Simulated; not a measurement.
# Cl4OsBr, B3LYP: a self-consistent calculation at fixed positions

Program: an electronic-structure code (development build), plane waves with its own PAW datasets. The cell is a crystal's, with a point defect. It was generated, and needn't be a real material.

## Input

Lengths are in Å, energies in eV and positions fractional. Keys for the starting density, mixing and convergence are left out.

```yaml
crystal:
  lattice:
    - [4.243399, 4.493611, 0.001042]
    - [4.231302, -4.482091, -0.004111]
    - [0.001378, -0.002204, -3.827078]
  atoms:
    - { symbol: Cl, position: [0.184481, 0.81163, 0.496973] }
    - { symbol: Cl, position: [0.806795, 0.201039, 0.497767] }
    - { symbol: Os, position: [0.018021, 0.996914, 0.958428] }
    - { symbol: Cl, position: [0.270107, 0.299048, 0.010663] }
    - { symbol: Cl, position: [0.703244, 0.732865, 0.999043] }
    - { symbol: Br, position: [0.509672, 0.525965, 0.520016] }
kpoints:
  mp_grid: { grid: [2, 2, 3], shift: [0, 0, 0] }
magnetization:
  spin_polarized: false
scf:
  occupations: { method: fermi_dirac }
hamiltonian:
  pseudopotentials: { kind: paw }
  xc: b3lyp
total_charge: 2
basis:
  ecutwfc: 420
```

## Result

The hybrid ran on the mesh above. Its free energy and density were then corrected to a 3×3×5 mesh, by adding the change that a BLYP run showed between the two meshes.

- Free energy: -18537.7007 eV per cell, -3089.6168 eV per atom (its zero depends on the PAW datasets)
- Valence electrons: 49
- k-points at the start of the run: 8
- Spin: not polarised

Electrons near each atom are the smooth valence density's integral over a sphere (radii in Å: Cl 1.28, Os 1.40, Br 1.40). The spheres may overlap, only waves up to 11 Å⁻¹ are summed, and the values aren't ionic charges.

| Atom | Electrons |
|---|---|
| Cl 1 | 6.05 |
| Cl 2 | 5.96 |
| Os 3 | 14.13 |
| Cl 4 | 5.98 |
| Cl 5 | 5.96 |
| Br 6 | 5.65 |

Long-wave Fourier components of the smooth valence density, as its integral over the cell times exp(-iG·r), in electrons:

| h k l | d, Å | Re | Im |
|---|---|---|---|
| 1 0 0 | 6.170 | 10.0 | -1.24 |
| 0 1 0 | 6.154 | 9.76 | 1.11 |
| 1 -1 0 | 4.488 | 18.3 | 0.23 |
| 1 1 0 | 4.237 | 16.3 | -1.99 |
| 0 0 1 | 3.827 | 6.42 | 2.89 |
| 1 0 -1 | 3.253 | 7.77 | -3.48 |
| 1 0 1 | 3.252 | 7.74 | 0.61 |
| 0 1 1 | 3.252 | 7.71 | 2.07 |
| 0 1 -1 | 3.248 | 8.36 | -2.15 |
| 2 0 0 | 3.085 | 0.48 | -3.73 |
| 0 2 0 | 3.077 | 0.24 | 1.12 |
| 1 -1 -1 | 2.914 | 16.6 | -2.27 |
| 1 -1 1 | 2.910 | 17.1 | 2.52 |
| 1 1 1 | 2.841 | -6.00 | 2.49 |

This state isn't known to be the ground state.
